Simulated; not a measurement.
# O5NdBaCo2, a composed functional: a self-consistent calculation at fixed positions

Program: an electronic-structure code (development build), plane waves with its own PAW datasets. The cell is a slab in vacuum. It was generated, and needn't be a real material.

## Input

Lengths are in Å, energies in eV and positions fractional. Keys for the starting density, mixing and convergence are left out.

```yaml
crystal:
  lattice:
    - [3.802354, 0.0, 0.0]
    - [-0.426627, 7.366311, 0.0]
    - [0.0, 0.0, 16.502932]
  atoms:
    - { symbol: O, position: [0.011523, 0.50384, 0.055406] }
    - { symbol: O, position: [0.984189, 0.219923, 0.175593] }
    - { symbol: O, position: [0.018197, 0.812249, 0.166781] }
    - { symbol: O, position: [0.49658, 0.202208, 0.059966] }
    - { symbol: O, position: [0.484244, 0.81852, 0.057347] }
    - { symbol: Nd, position: [0.474593, 0.0252, 0.182195] }
    - { symbol: Ba, position: [0.524726, 0.512573, 0.177563] }
    - { symbol: Co, position: [0.980874, 0.248031, 0.05257] }
    - { symbol: Co, position: [0.023926, 0.766188, 0.052931] }
kpoints:
  mp_grid: { grid: [5, 3, 1], shift: [0.5, 0.0, 0.0] }
magnetization:
  spin_polarized: false
scf:
  occupations: { method: fermi_dirac }
  lower_state_search: "off"
hamiltonian:
  pseudopotentials: { kind: paw }
  xc:
    exchange: { pbe: { weight: 1.0, kappa: 1.007, mu: 0.2339 } }
    correlation: pbe
basis:
  ecutwfc: 420
```

## Result

- Free energy: -26431.9117 eV per cell, -2936.8791 eV per atom (its zero depends on the PAW datasets)
- Energy extrapolated to zero smearing: -26431.4751 eV per cell
- Valence electrons: 88
- k-points at the start of the run: 8
- Spin: not polarised

Electrons near each atom are the smooth valence density's integral over a sphere (radii in Å: O 0.95, Nd 1.40, Ba 1.40, Co 1.39). The spheres may overlap, only waves up to 11 Å⁻¹ are summed, and the values aren't ionic charges.

| Atom | Electrons |
|---|---|
| O 1 | 5.59 |
| O 2 | 5.62 |
| O 3 | 5.63 |
| O 4 | 5.60 |
| O 5 | 5.60 |
| Nd 6 | 11.59 |
| Ba 7 | 7.36 |
| Co 8 | 16.95 |
| Co 9 | 17.14 |

Long-wave Fourier components of the smooth valence density, as the integral over the cell of the density times exp(-iG·r), in electrons:

| h k l | d, Å | Re | Im |
|---|---|---|---|
| 0 0 1 | 16.503 | 64.1 | -48.5 |
| 0 0 2 | 8.252 | 19.1 | -57.3 |
| 0 1 0 | 7.366 | 7.25 | -1.82 |
| 0 1 1 | 6.727 | 1.31 | -7.08 |
| 0 1 -1 | 6.727 | 4.72 | 5.97 |
| 0 0 3 | 5.501 | -3.97 | -35.0 |
| 0 1 2 | 5.495 | -5.46 | -3.98 |
| 0 1 -2 | 5.495 | -3.48 | 6.75 |
| 0 1 3 | 4.408 | -5.41 | 2.82 |
| 0 1 -3 | 4.408 | -7.39 | -0.31 |
| 0 0 4 | 4.126 | 2.04 | -19.0 |
| 1 0 0 | 3.796 | 19.2 | -2.04 |
| 1 0 1 | 3.699 | 19.0 | -5.88 |
| 1 0 -1 | 3.699 | 21.1 | 2.75 |

This state isn't known to be the ground state. Spin polarisation was switched off, and a magnetic state may lie much lower.
